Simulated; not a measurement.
# Pd2K2Cu2, a composed functional: a self-consistent calculation at fixed positions

Program: an electronic-structure code (development build), plane waves with its own PAW datasets. The cell is a known structure type with other elements put in, then strained and with its atoms displaced. It was generated, and needn't be a real material.

## Input

Lengths are in Å, energies in eV and positions fractional. Keys for the starting density, mixing and convergence are left out.

```yaml
crystal:
  lattice:
    - [3.908209, -0.001147, -0.027931]
    - [-1.955098, 3.347333, 0.05971]
    - [-0.063748, 0.120552, 8.882468]
  atoms:
    - { symbol: Pd, position: [0.331236, 0.668821, 0.254014] }
    - { symbol: Pd, position: [0.684509, 0.376331, 0.750278] }
    - { symbol: K, position: [0.070899, 0.046869, 0.013525] }
    - { symbol: K, position: [0.019829, 0.001392, 0.488113] }
    - { symbol: Cu, position: [0.369712, 0.668729, 0.757651] }
    - { symbol: Cu, position: [0.652589, 0.286595, 0.243381] }
kpoints:
  mp_grid: { grid: [5, 5, 2], shift: [0.5, 0.5, 0.5] }
magnetization:
  spin_polarized: false
scf:
  occupations: { method: fermi_dirac }
  lower_state_search: "off"
hamiltonian:
  pseudopotentials: { kind: paw }
  xc: { exchange: r2scan, correlation: pbe }
basis:
  ecutwfc: 500
```

## Result

- Free energy: -30313.0378 eV per cell, -5052.1730 eV per atom (its zero depends on the PAW datasets)
- Energy extrapolated to zero smearing: -30313.0171 eV per cell
- Valence electrons: 92
- k-points at the start of the run: 25
- Spin: not polarised

Electrons near each atom are the smooth valence density's integral over a sphere (radii in Å: Pd 1.40, K 1.40, Cu 1.40). The spheres may overlap, only waves up to 11 Å⁻¹ are summed, and the values aren't ionic charges.

| Atom | Electrons |
|---|---|
| Pd 1 | 17.73 |
| Pd 2 | 17.67 |
| K 3 | 8.00 |
| K 4 | 7.96 |
| Cu 5 | 19.20 |
| Cu 6 | 19.24 |

Long-wave Fourier components of the smooth valence density, as its integral over the cell times exp(-iG·r), in electrons:

| h k l | d, Å | Re | Im |
|---|---|---|---|
| 0 0 1 | 8.879 | 1.24 | -1.30 |
| 0 0 2 | 4.440 | -49.6 | 0.87 |
| 1 -1 0 | 3.375 | -15.0 | 0.63 |
| 1 0 0 | 3.374 | -20.0 | -1.18 |
| 0 1 0 | 3.346 | -15.3 | -0.99 |
| 1 -1 -1 | 3.183 | 3.14 | -6.87 |
| 0 1 1 | 3.159 | -9.05 | -9.18 |
| 1 0 1 | 3.155 | -0.10 | -2.65 |
| 1 0 -1 | 3.153 | -2.26 | -0.03 |
| 1 -1 1 | 3.128 | -4.24 | 6.34 |
| 0 1 -1 | 3.103 | 7.93 | 5.64 |
| 0 0 3 | 2.960 | -3.12 | -2.32 |
| 1 -1 -2 | 2.721 | 34.4 | -3.13 |
| 0 1 2 | 2.708 | 28.6 | -2.51 |

This state isn't known to be the ground state.
